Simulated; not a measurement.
# Sb2Al2Sr3, r2SCAN: a self-consistent calculation at fixed positions

Program: an electronic-structure code (development build), plane waves with its own PAW datasets. The cell is a known structure type with other elements put in, at an estimated volume. It was generated, and needn't be a real material.

## Input

Lengths are in Å, energies in eV and positions fractional. Keys for the starting density, mixing and convergence are left out.

```yaml
crystal:
  lattice:
    - [0.0, 0.0, 5.016449]
    - [4.53043, 0.0, 0.0]
    - [2.265215, 10.042537, -2.508224]
  atoms:
    - { symbol: Sb, position: [0.3584, 0.6416, 0.7168] }
    - { symbol: Sb, position: [0.6416, 0.3584, 0.2832] }
    - { symbol: Al, position: [0.4351, 0.0649, 0.8702] }
    - { symbol: Al, position: [0.5649, 0.9351, 0.1298] }
    - { symbol: Sr, position: [0.0, 0.5, 0.0] }
    - { symbol: Sr, position: [0.1832, 0.8168, 0.3664] }
    - { symbol: Sr, position: [0.8168, 0.1832, 0.6336] }
kpoints:
  mp_grid: { grid: [4, 4, 2], shift: [0.5, 0.5, 0.0] }
magnetization:
  spin_polarized: false
scf:
  occupations: { method: fermi_dirac }
  lower_state_search: "off"
hamiltonian:
  pseudopotentials: { kind: paw }
  xc: r2scan
basis:
  ecutwfc: 500
```

## Result

- Free energy: -24749.2436 eV per cell, -3535.6062 eV per atom (its zero depends on the PAW datasets)
- Energy extrapolated to zero smearing: -24749.1599 eV per cell
- Valence electrons: 66
- k-points at the start of the run: 16
- Spin: not polarised

Electrons near each atom are the smooth valence density's integral over a sphere (radii in Å: Sb 1.40, Al 1.40, Sr 1.40). The spheres may overlap, only waves up to 11 Å⁻¹ are summed, and the values aren't ionic charges.

| Atom | Electrons |
|---|---|
| Sb 1 | 13.20 |
| Sb 2 | 13.20 |
| Al 3 | 1.99 |
| Al 4 | 1.99 |
| Sr 5 | 7.98 |
| Sr 6 | 8.00 |
| Sr 7 | 8.00 |

Long-wave Fourier components of the smooth valence density, as its integral over the cell times exp(-iG·r), in electrons:

| h k l | d, Å | Re | Im |
|---|---|---|---|
| 0 0 1 | 10.043 | -5.30 | 0.00 |
| 0 0 2 | 5.021 | -16.8 | 0.00 |
| 1 0 0 | 4.867 | -5.31 | 0.00 |
| 1 0 -1 | 4.867 | -5.31 | 0.00 |
| 0 1 0 | 4.419 | -12.9 | 0.00 |
| 0 1 1 | 4.419 | -12.9 | 0.00 |
| 1 0 1 | 4.014 | 13.2 | 0.00 |
| 1 0 -2 | 4.014 | 13.2 | 0.00 |
| 0 1 2 | 3.752 | 2.96 | 0.00 |
| 0 1 -1 | 3.752 | 2.95 | 0.00 |
| 1 1 0 | 3.362 | 23.3 | 0.00 |
| 1 -1 -1 | 3.362 | 23.3 | 0.00 |
| 0 0 3 | 3.348 | 24.0 | 0.00 |
| 1 1 1 | 3.188 | -16.2 | 0.00 |

This state isn't known to be the ground state.
